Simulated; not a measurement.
# ReSr3, r2SCAN +U: a self-consistent calculation at fixed positions

Program: an electronic-structure code (development build), plane waves with its own PAW datasets. The cell is a known structure type with other elements put in, then strained and with its atoms displaced. It was generated, and needn't be a real material.

## Input

Lengths are in Å, energies in eV and positions fractional. Keys for the starting density, mixing and convergence are left out.

```yaml
crystal:
  lattice:
    - [0.265804, 4.035607, 3.947692]
    - [4.144577, 0.123313, 4.090183]
    - [4.130448, 4.163969, 0.137442]
  atoms:
    - { symbol: Re, position: [0.023413, 0.012858, 0.009278] }
    - { symbol: Sr, position: [0.46146, 0.558758, 0.544564] }
    - { symbol: Sr, position: [0.237363, 0.260622, 0.241634] }
    - { symbol: Sr, position: [0.764307, 0.748533, 0.763262] }
kpoints:
  mp_grid: { grid: [4, 4, 4], shift: [0.0, 0.0, 0.0] }
magnetization:
  spin_polarized: false
scf:
  occupations: { method: tetrahedron }
  lower_state_search: "off"
hamiltonian:
  pseudopotentials: { kind: paw }
  xc: r2scan
  hubbard:
    projectors: all-electron-ortho-atomic
    sites: [{ species: Re, l: d, u: 3.95, j: 0.95 }]
basis:
  ecutwfc: 500
```

## Result

- Free energy: -21538.4521 eV per cell, -5384.6130 eV per atom (its zero depends on the PAW datasets)
- Valence electrons: 45
- k-points at the start of the run: 36
- Spin: not polarised

Electrons near each atom are the smooth valence density's integral over a sphere (radii in Å: Re 1.40, Sr 1.40). The spheres may overlap, only waves up to 11 Å⁻¹ are summed, and the values aren't ionic charges.

| Atom | Electrons |
|---|---|
| Re 1 | 13.29 |
| Sr 2 | 8.11 |
| Sr 3 | 8.11 |
| Sr 4 | 8.12 |

Eigenvalues of the Hubbard occupation matrices (for one spin):

- Re 1 5d: 0.21 0.57 0.85 0.87 0.90

Long-wave Fourier components of the smooth valence density, as its integral over the cell times exp(-iG·r), in electrons:

| h k l | d, Å | Re | Im |
|---|---|---|---|
| 1 1 1 | 4.816 | 3.44 | -0.55 |
| 0 1 0 | 4.627 | 4.78 | 1.54 |
| 0 0 1 | 4.598 | 6.07 | 1.18 |
| 1 0 0 | 4.407 | 6.01 | -3.28 |
| 1 0 1 | 4.032 | 4.33 | -2.13 |
| 0 1 1 | 3.991 | 3.18 | -4.56 |
| 1 1 0 | 3.943 | 4.16 | -2.71 |
| 1 1 2 | 2.930 | 19.6 | -6.05 |
| 1 2 1 | 2.909 | 19.3 | -6.63 |
| 0 1 -1 | 2.825 | 20.3 | -0.63 |
| 2 1 1 | 2.813 | 19.3 | -4.33 |
| 1 -1 0 | 2.752 | 18.8 | 2.02 |
| 1 0 -1 | 2.711 | 18.9 | 1.44 |
| 1 2 2 | 2.498 | 5.17 | 0.35 |

This state isn't known to be the ground state.
